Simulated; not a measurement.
# Eu2Se8K2P2, PBE: a self-consistent calculation at fixed positions

Program: an electronic-structure code (development build), plane waves with its own PAW datasets. The cell is strained, with displaced atoms. It was generated, and needn't be a real material.

## Input

Lengths are in Å, energies in eV and positions fractional. Keys for the starting density, mixing and convergence are left out.

```yaml
crystal:
  lattice:
    - [6.824124, -0.039862, 0.04394]
    - [-0.040475, 6.848067, 0.013096]
    - [-2.681658, 0.032219, 8.58281]
  atoms:
    - { symbol: Eu, position: [0.72073, 0.25445, 0.551282] }
    - { symbol: Eu, position: [0.279713, 0.742024, 0.451276] }
    - { symbol: Se, position: [0.09319, 0.259185, 0.841744] }
    - { symbol: Se, position: [0.894441, 0.7642, 0.150876] }
    - { symbol: Se, position: [0.11486, 0.2361, 0.453875] }
    - { symbol: Se, position: [0.862693, 0.741721, 0.547332] }
    - { symbol: Se, position: [0.502626, 0.004918, 0.261461] }
    - { symbol: Se, position: [0.507144, 0.499629, 0.737796] }
    - { symbol: Se, position: [0.51045, 0.000955, 0.742538] }
    - { symbol: Se, position: [0.500707, 0.499811, 0.252565] }
    - { symbol: K, position: [0.767635, 0.252739, 0.070628] }
    - { symbol: K, position: [0.231165, 0.753857, 0.928927] }
    - { symbol: P, position: [0.306577, 0.253542, 0.704991] }
    - { symbol: P, position: [0.693168, 0.744217, 0.294866] }
kpoints:
  mp_grid: { grid: [3, 3, 2], shift: [0.5, 0.0, 0.5] }
magnetization:
  spin_polarized: false
scf:
  occupations: { method: fermi_dirac }
  lower_state_search: "off"
hamiltonian:
  pseudopotentials: { kind: paw }
  xc: pbe
basis:
  ecutwfc: 420
```

## Result

- Free energy: -65872.0688 eV per cell, -4705.1478 eV per atom (its zero depends on the PAW datasets)
- Energy extrapolated to zero smearing: -65871.1547 eV per cell
- Valence electrons: 190
- k-points at the start of the run: 9
- Spin: not polarised

Electrons near each atom are the smooth valence density's integral over a sphere (radii in Å: Eu 1.40, Se 1.40, K 1.40, P 1.39). The spheres may overlap, only waves up to 11 Å⁻¹ are summed, and the values aren't ionic charges.

| Atom | Electrons |
|---|---|
| Eu 1 | 14.72 |
| Eu 2 | 14.70 |
| Se 3 | 15.17 |
| Se 4 | 15.17 |
| Se 5 | 15.07 |
| Se 6 | 15.10 |
| Se 7 | 15.17 |
| Se 8 | 15.24 |
| Se 9 | 15.16 |
| Se 10 | 15.27 |
| K 11 | 7.82 |
| K 12 | 7.81 |
| P 13 | 5.25 |
| P 14 | 5.39 |

Long-wave Fourier components of the smooth valence density, as its integral over the cell times exp(-iG·r), in electrons:

| h k l | d, Å | Re | Im |
|---|---|---|---|
| 0 0 1 | 8.600 | -32.4 | 0.75 |
| 0 1 0 | 6.848 | -0.32 | -0.65 |
| 1 0 0 | 6.526 | -20.6 | 4.32 |
| 1 0 -1 | 6.132 | -7.14 | -1.11 |
| 0 1 1 | 5.367 | 24.3 | -1.44 |
| 0 1 -1 | 5.347 | -23.2 | 2.45 |
| 1 -1 0 | 4.748 | 2.85 | 1.71 |
| 1 1 0 | 4.701 | -0.93 | -1.18 |
| 1 -1 -1 | 4.596 | 9.43 | 2.00 |
| 1 0 1 | 4.593 | 13.2 | 0.00 |
| 1 1 -1 | 4.541 | -9.91 | 4.29 |
| 0 0 2 | 4.300 | -16.3 | -1.86 |
| 1 0 -2 | 4.198 | 12.2 | -2.30 |
| 1 -1 1 | 3.823 | -7.39 | -1.82 |

This state isn't known to be the ground state.
